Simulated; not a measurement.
# C2NH7, a composed functional: a self-consistent calculation at fixed positions

Program: an electronic-structure code (development build), plane waves with its own PAW datasets. The system is an isolated atom, molecule or cluster in a periodic box.

## Input

Lengths are in Å, energies in eV and positions fractional. Keys for the starting density, mixing and convergence are left out.

```yaml
crystal:
  lattice:
    - [12.479386, 0.0, 0.0]
    - [0.0, 11.039359, 0.0]
    - [0.0, 0.0, 11.229316]
  atoms:
    - { symbol: C, position: [0.564542926, 0.473750541, 0.452918152] }
    - { symbol: "N", position: [0.506954376, 0.513136519, 0.561113163] }
    - { symbol: C, position: [0.395732511, 0.546582646, 0.527722924] }
    - { symbol: H, position: [0.559397789, 0.553200318, 0.387866506] }
    - { symbol: H, position: [0.529056705, 0.394540607, 0.423407261] }
    - { symbol: H, position: [0.650986417, 0.460586517, 0.475020222] }
    - { symbol: H, position: [0.50625209, 0.448436623, 0.612133494] }
    - { symbol: H, position: [0.349013583, 0.571867706, 0.600087544] }
    - { symbol: H, position: [0.368504931, 0.456790661, 0.4992022] }
    - { symbol: H, position: [0.394625029, 0.605459393, 0.460758304] }
kpoints:
  mp_grid: { grid: [1, 1, 1], shift: [0, 0, 0] }
magnetization:
  spin_polarized: false
scf:
  occupations: { method: fixed }
hamiltonian:
  pseudopotentials: { kind: paw }
  xc:
    exchange: pbe
    correlation: pbe
    exx: { coeff: 0.283, omega: 0.186 }
basis:
  ecutwfc: 420
```

## Result

- Free energy: -997.7894 eV per cell, -99.7789 eV per atom (its zero depends on the PAW datasets)
- Valence electrons: 20
- k-points at the start of the run: 1
- Spin: not polarised

Electrons near each atom are the smooth valence density's integral over a sphere (radii in Å: C 1.06, N 1.02, H 0.66). The spheres may overlap, only waves up to 11 Å⁻¹ are summed, and the values aren't ionic charges.

| Atom | Electrons |
|---|---|
| C 1 | 4.67 |
| N 2 | 5.58 |
| C 3 | 4.84 |
| H 4 | 0.82 |
| H 5 | 0.96 |
| H 6 | 0.85 |
| H 7 | 1.20 |
| H 8 | 0.95 |
| H 9 | 0.89 |
| H 10 | 1.01 |

Long-wave Fourier components of the smooth valence density, as its integral over the cell times exp(-iG·r), in electrons:

| h k l | d, Å | Re | Im |
|---|---|---|---|
| 1 0 0 | 12.479 | -16.9 | -1.30 |
| 0 0 1 | 11.229 | -18.0 | 1.14 |
| 0 1 0 | 11.039 | -18.4 | 0.92 |
| 1 0 1 | 8.347 | 16.6 | 0.28 |
| 1 0 -1 | 8.347 | 13.8 | 2.29 |
| 1 1 0 | 8.268 | 17.2 | 0.46 |
| 1 -1 0 | 8.268 | 14.1 | 1.65 |
| 0 1 1 | 7.872 | 15.9 | -1.98 |
| 0 1 -1 | 7.872 | 17.2 | 0.35 |
| 1 1 1 | 6.658 | -16.2 | 0.66 |
| 1 1 -1 | 6.658 | -14.6 | -1.67 |
| 1 -1 1 | 6.658 | -14.4 | -0.67 |
| 1 -1 -1 | 6.658 | -10.8 | -2.53 |
| 2 0 0 | 6.240 | 9.87 | 1.10 |

This state isn't known to be the ground state.
